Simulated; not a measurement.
# Pb2Ru4, r2SCAN: a self-consistent calculation at fixed positions

Program: an electronic-structure code (development build), plane waves with its own PAW datasets. The cell is a known structure type with other elements put in, then strained and with its atoms displaced. It was generated, and needn't be a real material.

## Input

Lengths are in Å, energies in eV and positions fractional. Keys for the starting density, mixing and convergence are left out.

```yaml
crystal:
  lattice:
    - [-0.116652, 3.918403, 3.946798]
    - [3.717165, 0.018859, 3.811287]
    - [3.904207, 3.969934, -0.168183]
  atoms:
    - { symbol: Pb, position: [0.025312, 0.008152, 0.972927] }
    - { symbol: Pb, position: [0.28389, 0.256894, 0.240328] }
    - { symbol: Ru, position: [0.636254, 0.619356, 0.618355] }
    - { symbol: Ru, position: [0.158077, 0.634403, 0.608768] }
    - { symbol: Ru, position: [0.624859, 0.637115, 0.143946] }
    - { symbol: Ru, position: [0.606751, 0.13093, 0.645246] }
kpoints:
  mp_grid: { grid: [4, 4, 4], shift: [0.0, 0.5, 0.5] }
magnetization:
  spin_polarized: false
scf:
  occupations: { method: fermi_dirac }
  lower_state_search: "off"
hamiltonian:
  pseudopotentials: { kind: paw }
  xc: r2scan
basis:
  ecutwfc: 500
```

## Result

- Free energy: -47399.7159 eV per cell, -7899.9526 eV per atom (its zero depends on the PAW datasets)
- Energy extrapolated to zero smearing: -47399.5327 eV per cell
- Valence electrons: 92
- k-points at the start of the run: 32
- Spin: not polarised

Electrons near each atom are the smooth valence density's integral over a sphere (radii in Å: Pb 1.40, Ru 1.40). The spheres may overlap, only waves up to 11 Å⁻¹ are summed, and the values aren't ionic charges.

| Atom | Electrons |
|---|---|
| Pb 1 | 11.96 |
| Pb 2 | 11.98 |
| Ru 3 | 15.00 |
| Ru 4 | 14.98 |
| Ru 5 | 14.95 |
| Ru 6 | 15.01 |

Long-wave Fourier components of the smooth valence density, as its integral over the cell times exp(-iG·r), in electrons:

| h k l | d, Å | Re | Im |
|---|---|---|---|
| 0 0 1 | 4.684 | -8.34 | 8.13 |
| 1 0 0 | 4.603 | -12.3 | 4.04 |
| 1 1 1 | 4.423 | -8.95 | -4.17 |
| 0 1 0 | 4.394 | -7.38 | 7.51 |
| 1 1 0 | 3.954 | 1.02 | 0.00 |
| 1 0 1 | 3.934 | 2.28 | 1.40 |
| 0 1 1 | 3.860 | 5.53 | 0.61 |
| 1 0 -1 | 2.875 | 13.8 | -1.31 |
| 0 1 -1 | 2.799 | 13.5 | -4.95 |
| 1 1 2 | 2.780 | 13.9 | 0.15 |
| 2 1 1 | 2.779 | 13.4 | -1.36 |
| 1 -1 0 | 2.731 | 13.4 | -2.07 |
| 1 2 1 | 2.661 | 12.3 | -5.95 |
| 1 1 -1 | 2.440 | 13.9 | -18.3 |

This state isn't known to be the ground state.
